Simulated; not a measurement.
# Si4As8, a composed functional: a self-consistent calculation at fixed positions

Program: an electronic-structure code (development build), plane waves with its own PAW datasets. The cell is strained, with displaced atoms. It was generated, and needn't be a real material.

## Input

Lengths are in Å, energies in eV and positions fractional. Keys for the starting density, mixing and convergence are left out.

```yaml
crystal:
  lattice:
    - [5.891251, 0.01543, -0.03187]
    - [0.01543, 5.943865, -0.090561]
    - [-0.03187, -0.090561, 6.203548]
  atoms:
    - { symbol: Si, position: [0.993492, 0.01677, 0.990043] }
    - { symbol: Si, position: [0.498132, 0.998292, 0.495781] }
    - { symbol: Si, position: [0.487658, 0.493666, 0.006566] }
    - { symbol: Si, position: [0.997923, 0.477032, 0.492104] }
    - { symbol: As, position: [0.391826, 0.387051, 0.387359] }
    - { symbol: As, position: [0.1171, 0.609834, 0.878602] }
    - { symbol: As, position: [0.866562, 0.101972, 0.610221] }
    - { symbol: As, position: [0.606653, 0.898214, 0.11755] }
    - { symbol: As, position: [0.613466, 0.609632, 0.610797] }
    - { symbol: As, position: [0.881078, 0.386243, 0.112185] }
    - { symbol: As, position: [0.10793, 0.892848, 0.364189] }
    - { symbol: As, position: [0.379591, 0.126891, 0.880839] }
kpoints:
  mp_grid: { grid: [3, 3, 3], shift: [0.5, 0.5, 0.5] }
magnetization:
  spin_polarized: false
scf:
  occupations: { method: fermi_dirac }
  lower_state_search: "off"
hamiltonian:
  pseudopotentials: { kind: paw }
  xc:
    exchange: { pbe: { weight: 1.0, kappa: 1.194, mu: 0.2068 } }
    correlation: { pbe: { weight: 1.0, beta: 0.0834 } }
basis:
  ecutwfc: 420
```

## Result

- Free energy: -41331.0432 eV per cell, -3444.2536 eV per atom (its zero depends on the PAW datasets)
- Energy extrapolated to zero smearing: -41330.9975 eV per cell
- Valence electrons: 136
- k-points at the start of the run: 14
- Spin: not polarised

Electrons near each atom are the smooth valence density's integral over a sphere (radii in Å: Si 1.40, As 1.40). The spheres may overlap, only waves up to 11 Å⁻¹ are summed, and the values aren't ionic charges.

| Atom | Electrons |
|---|---|
| Si 1 | 3.48 |
| Si 2 | 3.54 |
| Si 3 | 3.50 |
| Si 4 | 3.40 |
| As 5 | 14.30 |
| As 6 | 14.16 |
| As 7 | 14.28 |
| As 8 | 14.18 |
| As 9 | 14.24 |
| As 10 | 14.24 |
| As 11 | 14.13 |
| As 12 | 14.25 |

Long-wave Fourier components of the smooth valence density, as its integral over the cell times exp(-iG·r), in electrons:

| h k l | d, Å | Re | Im |
|---|---|---|---|
| 0 0 1 | 6.201 | 0.02 | -1.15 |
| 0 1 0 | 5.942 | 0.39 | -2.48 |
| 1 0 0 | 5.891 | -1.63 | 1.02 |
| 0 1 -1 | 4.356 | -0.46 | 1.20 |
| 1 0 -1 | 4.293 | 1.40 | -1.75 |
| 1 0 1 | 4.249 | 1.68 | -3.09 |
| 0 1 1 | 4.228 | 0.61 | -2.80 |
| 1 1 0 | 4.194 | 0.93 | 2.80 |
| 1 -1 0 | 4.173 | 0.42 | -0.03 |
| 1 1 -1 | 3.521 | -28.6 | 0.70 |
| 1 -1 1 | 3.484 | -32.7 | -0.72 |
| 1 -1 -1 | 3.441 | -30.4 | -1.13 |
| 1 1 1 | 3.429 | -32.6 | -2.80 |
| 0 0 2 | 3.101 | 12.3 | 0.49 |

This state isn't known to be the ground state.
